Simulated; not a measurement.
# Ce2B2Zn, PBE: a self-consistent calculation at fixed positions

Program: an electronic-structure code (development build), plane waves with its own PAW datasets. The cell is a known structure type with other elements put in, at an estimated volume. It was generated, and needn't be a real material.

## Input

Lengths are in Å, energies in eV and positions fractional. Keys for the starting density, mixing and convergence are left out.

```yaml
crystal:
  lattice:
    - [0.0, 3.507053, 0.0]
    - [3.507053, 0.0, 0.0]
    - [1.753527, 1.753527, -7.468836]
  atoms:
    - { symbol: Ce, position: [0.37347, 0.37347, 0.25306] }
    - { symbol: Ce, position: [0.62653, 0.62653, 0.74694] }
    - { symbol: B, position: [0.75, 0.25, 0.5] }
    - { symbol: B, position: [0.25, 0.75, 0.5] }
    - { symbol: Zn, position: [0.0, 0.0, 0.0] }
kpoints:
  mp_grid: { grid: [5, 5, 3], shift: [0.0, 0.0, 0.5] }
magnetization:
  spin_polarized: false
scf:
  occupations: { method: fermi_dirac }
  lower_state_search: "off"
hamiltonian:
  pseudopotentials: { kind: paw }
  xc: pbe
basis:
  ecutwfc: 420
```

## Result

- Free energy: -16779.9244 eV per cell, -3355.9849 eV per atom (its zero depends on the PAW datasets)
- Energy extrapolated to zero smearing: -16779.7891 eV per cell
- Valence electrons: 42
- k-points at the start of the run: 24
- Spin: not polarised

Electrons near each atom are the smooth valence density's integral over a sphere (radii in Å: Ce 1.40, B 1.15, Zn 1.40). The spheres may overlap, only waves up to 11 Å⁻¹ are summed, and the values aren't ionic charges.

| Atom | Electrons |
|---|---|
| Ce 1 | 9.56 |
| Ce 2 | 9.56 |
| B 3 | 2.57 |
| B 4 | 2.57 |
| Zn 5 | 11.31 |

Long-wave Fourier components of the smooth valence density, as its integral over the cell times exp(-iG·r), in electrons:

| h k l | d, Å | Re | Im |
|---|---|---|---|
| 0 0 1 | 7.469 | 5.41 | 0.00 |
| 0 0 2 | 3.734 | 0.51 | 0.00 |
| 0 1 0 | 3.414 | 1.26 | 0.00 |
| 0 1 1 | 3.414 | 1.26 | 0.00 |
| 1 0 0 | 3.414 | 1.26 | 0.00 |
| 1 0 1 | 3.414 | 1.26 | 0.00 |
| 0 1 2 | 2.867 | 14.3 | 0.00 |
| 0 1 -1 | 2.867 | 14.3 | 0.00 |
| 1 0 2 | 2.867 | 14.3 | 0.00 |
| 1 0 -1 | 2.867 | 14.3 | 0.00 |
| 0 0 3 | 2.490 | 6.35 | 0.00 |
| 1 1 1 | 2.480 | 11.6 | 0.00 |
| 1 -1 0 | 2.480 | 11.6 | 0.00 |
| 1 1 0 | 2.353 | 8.67 | 0.00 |

This state isn't known to be the ground state.
